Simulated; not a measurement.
# Ba8O24Na4Os4, PBE: a self-consistent calculation at fixed positions

Program: an electronic-structure code (development build), plane waves with its own PAW datasets. The cell is a slab in vacuum. It was generated, and needn't be a real material.

## Input

Lengths are in Å, energies in eV and positions fractional. Keys for the starting density, mixing and convergence are left out.

```yaml
crystal:
  lattice:
    - [5.827356, 0.0, 0.0]
    - [2.964299, -5.038667, 0.0]
    - [0.0, 0.0, 35.21470231]
  atoms:
    - { symbol: Ba, position: [0.368841, 0.365305, 0.27567414] }
    - { symbol: Ba, position: [0.686018, 0.722602, 0.41229613] }
    - { symbol: Ba, position: [0.036604, 0.053007, 0.55122778] }
    - { symbol: Ba, position: [0.377375, 0.401572, 0.68544257] }
    - { symbol: Ba, position: [0.047586, 0.030509, 0.34457486] }
    - { symbol: Ba, position: [0.374129, 0.382816, 0.47962] }
    - { symbol: Ba, position: [0.681667, 0.735661, 0.61825177] }
    - { symbol: Ba, position: [0.034267, 0.06852, 0.755139] }
    - { symbol: O, position: [0.338849, 0.894607, 0.27223881] }
    - { symbol: O, position: [0.669856, 0.227794, 0.40942591] }
    - { symbol: O, position: [0.003987, 0.578235, 0.54647446] }
    - { symbol: O, position: [0.336466, 0.894704, 0.6827829] }
    - { symbol: O, position: [0.884486, 0.335677, 0.27282398] }
    - { symbol: O, position: [0.214741, 0.6741, 0.40741703] }
    - { symbol: O, position: [0.562908, 0.022994, 0.54521664] }
    - { symbol: O, position: [0.884953, 0.369373, 0.68181037] }
    - { symbol: O, position: [0.069477, 0.52549, 0.34856162] }
    - { symbol: O, position: [0.402563, 0.87726, 0.48599846] }
    - { symbol: O, position: [0.728834, 0.211709, 0.6195251] }
    - { symbol: O, position: [0.050304, 0.564865, 0.75788434] }
    - { symbol: O, position: [0.517702, 0.083454, 0.346303] }
    - { symbol: O, position: [0.86215, 0.404099, 0.4848409] }
    - { symbol: O, position: [0.182978, 0.749062, 0.6218138] }
    - { symbol: O, position: [0.518376, 0.089076, 0.75849867] }
    - { symbol: O, position: [0.522777, 0.538825, 0.34896449] }
    - { symbol: O, position: [0.845301, 0.883618, 0.48590185] }
    - { symbol: O, position: [0.183361, 0.20399, 0.6193583] }
    - { symbol: O, position: [0.506002, 0.559468, 0.75862355] }
    - { symbol: O, position: [0.887853, 0.883203, 0.27208933] }
    - { symbol: O, position: [0.218789, 0.226861, 0.4075255] }
    - { symbol: O, position: [0.549848, 0.570167, 0.54807409] }
    - { symbol: O, position: [0.873348, 0.913174, 0.68067103] }
    - { symbol: Na, position: [0.701039, 0.700078, 0.30726659] }
    - { symbol: Na, position: [0.036222, 0.056114, 0.44494132] }
    - { symbol: Na, position: [0.356149, 0.399337, 0.58394953] }
    - { symbol: Na, position: [0.709259, 0.734381, 0.721174] }
    - { symbol: Os, position: [0.043666, 0.036114, 0.24137646] }
    - { symbol: Os, position: [0.371882, 0.380597, 0.37867111] }
    - { symbol: Os, position: [0.700014, 0.707993, 0.51393591] }
    - { symbol: Os, position: [0.029333, 0.067495, 0.65363593] }
kpoints:
  mp_grid: { grid: [4, 4, 1], shift: [0.5, 0.5, 0.0] }
magnetization:
  spin_polarized: false
scf:
  occupations: { method: fermi_dirac }
  lower_state_search: "off"
hamiltonian:
  pseudopotentials: { kind: paw }
  xc: pbe
efield:
  axis: 3
  dipole_correction: true
basis:
  ecutwfc: 420
```

## Result

- Free energy: -112705.3303 eV per cell, -2817.6333 eV per atom (its zero depends on the PAW datasets)
- Energy extrapolated to zero smearing: -112704.8697 eV per cell
- Valence electrons: 324
- k-points at the start of the run: 8
- Spin: not polarised

Electrons near each atom are the smooth valence density's integral over a sphere (radii in Å: Ba 1.40, O 0.95, Na 1.40, Os 1.40). The spheres may overlap, only waves up to 11 Å⁻¹ are summed, and the values aren't ionic charges.

| Atom | Electrons |
|---|---|
| Ba 1 | 7.34 |
| Ba 2 | 7.36 |
| Ba 3 | 7.36 |
| Ba 4 | 7.36 |
| Ba 5 | 7.37 |
| Ba 6 | 7.36 |
| Ba 7 | 7.36 |
| Ba 8 | 7.31 |
| O 9 | 5.67 |
| O 10 | 5.74 |
| O 11 | 5.68 |
| O 12 | 5.70 |
| O 13 | 5.64 |
| O 14 | 5.79 |
| O 15 | 5.67 |
| O 16 | 5.73 |
| O 17 | 5.73 |
| O 18 | 5.77 |
| O 19 | 5.68 |
| O 20 | 5.31 |
| O 21 | 5.71 |
| O 22 | 5.72 |
| O 23 | 5.68 |
| O 24 | 5.31 |
| O 25 | 5.71 |
| O 26 | 5.69 |
| O 27 | 5.69 |
| O 28 | 5.30 |
| O 29 | 5.62 |
| O 30 | 5.74 |
| O 31 | 5.69 |
| O 32 | 5.72 |
| Na 33 | 8.62 |
| Na 34 | 8.63 |
| Na 35 | 8.70 |
| Na 36 | 8.70 |
| Os 37 | 15.32 |
| Os 38 | 16.59 |
| Os 39 | 16.27 |
| Os 40 | 16.23 |

Long-wave Fourier components of the smooth valence density, as the integral over the cell of the density times exp(-iG·r), in electrons:

| h k l | d, Å | Re | Im |
|---|---|---|---|
| 0 0 1 | 35.215 | -185 | 1.82 |
| 0 0 2 | 17.607 | -27.3 | 0.58 |
| 0 0 3 | 11.738 | 53.4 | -0.99 |
| 0 0 4 | 8.804 | 22.1 | -0.85 |
| 0 0 5 | 7.043 | -19.5 | -0.80 |
| 0 0 6 | 5.869 | -14.5 | -3.74 |
| 1 1 0 | 5.067 | 8.56 | -8.87 |
| 0 1 0 | 5.039 | 11.9 | 0.19 |
| 0 0 7 | 5.031 | -15.2 | 21.8 |
| 1 0 0 | 5.023 | 9.90 | 0.00 |
| 1 1 1 | 5.015 | 8.77 | -3.38 |
| 1 1 -1 | 5.015 | -1.88 | 5.00 |
| 0 1 1 | 4.988 | -4.50 | -1.10 |
| 0 1 -1 | 4.988 | 10.3 | -2.56 |

This state isn't known to be the ground state.
